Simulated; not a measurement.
# Li8Ag2Pt2, PBE: a self-consistent calculation at fixed positions

Program: an electronic-structure code (development build), plane waves with its own PAW datasets. The cell is disordered. It was generated, and needn't be a real material.

## Input

Lengths are in Å, energies in eV and positions fractional. Keys for the starting density, mixing and convergence are left out.

```yaml
crystal:
  lattice:
    - [6.513258, -0.177295, 0.016227]
    - [0.78729, 4.960976, -0.780571]
    - [1.193478, -0.481013, 5.697971]
  atoms:
    - { symbol: Li, position: [0.34856, 0.134348, 0.897425] }
    - { symbol: Li, position: [0.994846, 0.641031, 0.860344] }
    - { symbol: Li, position: [0.413177, 0.510841, 0.707152] }
    - { symbol: Li, position: [0.978633, 0.305347, 0.110579] }
    - { symbol: Li, position: [0.231965, 0.790349, 0.108709] }
    - { symbol: Li, position: [0.00543, 0.663926, 0.445302] }
    - { symbol: Li, position: [0.038437, 0.202178, 0.577112] }
    - { symbol: Li, position: [0.390534, 0.374194, 0.28677] }
    - { symbol: Ag, position: [0.710181, 0.146468, 0.412406] }
    - { symbol: Ag, position: [0.391954, 0.874012, 0.469065] }
    - { symbol: Pt, position: [0.691415, 0.307225, 0.888741] }
    - { symbol: Pt, position: [0.614609, 0.849994, 0.038794] }
kpoints:
  mp_grid: { grid: [3, 4, 3], shift: [0.0, 0.5, 0.0] }
magnetization:
  spin_polarized: false
scf:
  occupations: { method: cold, width: 0.0132 }
  lower_state_search: "off"
hamiltonian:
  pseudopotentials: { kind: paw }
  xc: pbe
basis:
  ecutwfc: 420
```

## Result

- Free energy: -41864.8200 eV per cell, -3488.7350 eV per atom (its zero depends on the PAW datasets)
- Energy extrapolated to zero smearing: -41864.8200 eV per cell
- Valence electrons: 98
- k-points at the start of the run: 18
- Spin: not polarised

Electrons near each atom are the smooth valence density's integral over a sphere (radii in Å: Li 1.40, Ag 1.40, Pt 1.40). The spheres may overlap, only waves up to 11 Å⁻¹ are summed, and the values aren't ionic charges.

| Atom | Electrons |
|---|---|
| Li 1 | 3.08 |
| Li 2 | 2.85 |
| Li 3 | 3.00 |
| Li 4 | 2.87 |
| Li 5 | 2.93 |
| Li 6 | 2.63 |
| Li 7 | 2.96 |
| Li 8 | 2.96 |
| Ag 9 | 18.19 |
| Ag 10 | 18.20 |
| Pt 11 | 16.98 |
| Pt 12 | 17.01 |

Long-wave Fourier components of the smooth valence density, as its integral over the cell times exp(-iG·r), in electrons:

| h k l | d, Å | Re | Im |
|---|---|---|---|
| 1 0 0 | 6.272 | -30.6 | 23.3 |
| 0 0 1 | 5.556 | -2.11 | -5.15 |
| 0 1 0 | 4.904 | 19.9 | -4.92 |
| 1 0 1 | 4.768 | -0.61 | 17.9 |
| 1 1 0 | 4.244 | 7.67 | -4.32 |
| 0 1 -1 | 4.191 | -19.1 | 12.8 |
| 1 0 -1 | 3.736 | 0.65 | 10.0 |
| 1 -1 0 | 3.569 | -35.2 | 9.77 |
| 1 -1 1 | 3.535 | 27.1 | 2.28 |
| 1 1 -1 | 3.436 | -11.7 | -4.94 |
| 0 1 1 | 3.315 | -6.01 | -9.67 |
| 1 1 1 | 3.313 | -6.59 | 5.36 |
| 2 0 0 | 3.136 | -9.63 | -7.71 |
| 2 0 1 | 3.065 | 0.16 | -20.3 |

This state isn't known to be the ground state.
